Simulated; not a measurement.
# S2LiNb, PBE: a self-consistent calculation at fixed positions

Program: an electronic-structure code (development build), plane waves with its own PAW datasets. The cell is a known structure type with other elements put in, at an estimated volume. It was generated, and needn't be a real material.

## Input

Lengths are in Å, energies in eV and positions fractional. Keys for the starting density, mixing and convergence are left out.

```yaml
crystal:
  lattice:
    - [3.41252, 0.0, 0.0]
    - [-1.70626, 2.955333, 0.0]
    - [0.0, 0.0, 6.196606]
  atoms:
    - { symbol: S, position: [0.3333, 0.6667, 0.235] }
    - { symbol: S, position: [0.6667, 0.3333, 0.765] }
    - { symbol: Li, position: [0.0, 0.0, 0.5] }
    - { symbol: Nb, position: [0.0, 0.0, 0.0] }
kpoints:
  mp_grid: { grid: [6, 6, 3], shift: [0.0, 0.0, 0.0] }
magnetization:
  spin_polarized: false
scf:
  occupations: { method: fermi_dirac, width: 0.1438 }
  lower_state_search: "off"
hamiltonian:
  pseudopotentials: { kind: paw }
  xc: pbe
basis:
  ecutwfc: 420
```

## Result

- Free energy: -6565.7614 eV per cell, -1641.4403 eV per atom (its zero depends on the PAW datasets)
- Energy extrapolated to zero smearing: -6565.7201 eV per cell
- Valence electrons: 28
- k-points at the start of the run: 34
- Spin: not polarised

Electrons near each atom are the smooth valence density's integral over a sphere (radii in Å: S 1.32, Li 1.40, Nb 1.40). The spheres may overlap, only waves up to 11 Å⁻¹ are summed, and the values aren't ionic charges.

| Atom | Electrons |
|---|---|
| S 1 | 5.61 |
| S 2 | 5.61 |
| Li 3 | 2.85 |
| Nb 4 | 11.60 |

Long-wave Fourier components of the smooth valence density, as the integral over the cell of the density times exp(-iG·r), in electrons:

| h k l | d, Å | Re | Im |
|---|---|---|---|
| 0 0 1 | 6.197 | 9.29 | 0.00 |
| 0 0 2 | 3.098 | 3.32 | 0.00 |
| 0 1 0 | 2.955 | 5.94 | 0.00 |
| 1 0 0 | 2.955 | 5.94 | 0.00 |
| 1 -1 0 | 2.955 | 5.94 | 0.00 |
| 0 1 1 | 2.667 | 7.59 | 0.00 |
| 0 1 -1 | 2.667 | 0.32 | 0.00 |
| 1 0 1 | 2.667 | 0.32 | 0.00 |
| 1 0 -1 | 2.667 | 7.59 | 0.00 |
| 1 -1 1 | 2.667 | 7.59 | 0.00 |
| 1 -1 -1 | 2.667 | 0.32 | 0.00 |
| 0 1 2 | 2.139 | 7.12 | 0.00 |
| 0 1 -2 | 2.139 | 6.40 | 0.00 |
| 1 0 2 | 2.139 | 6.40 | 0.00 |

This state isn't known to be the ground state.
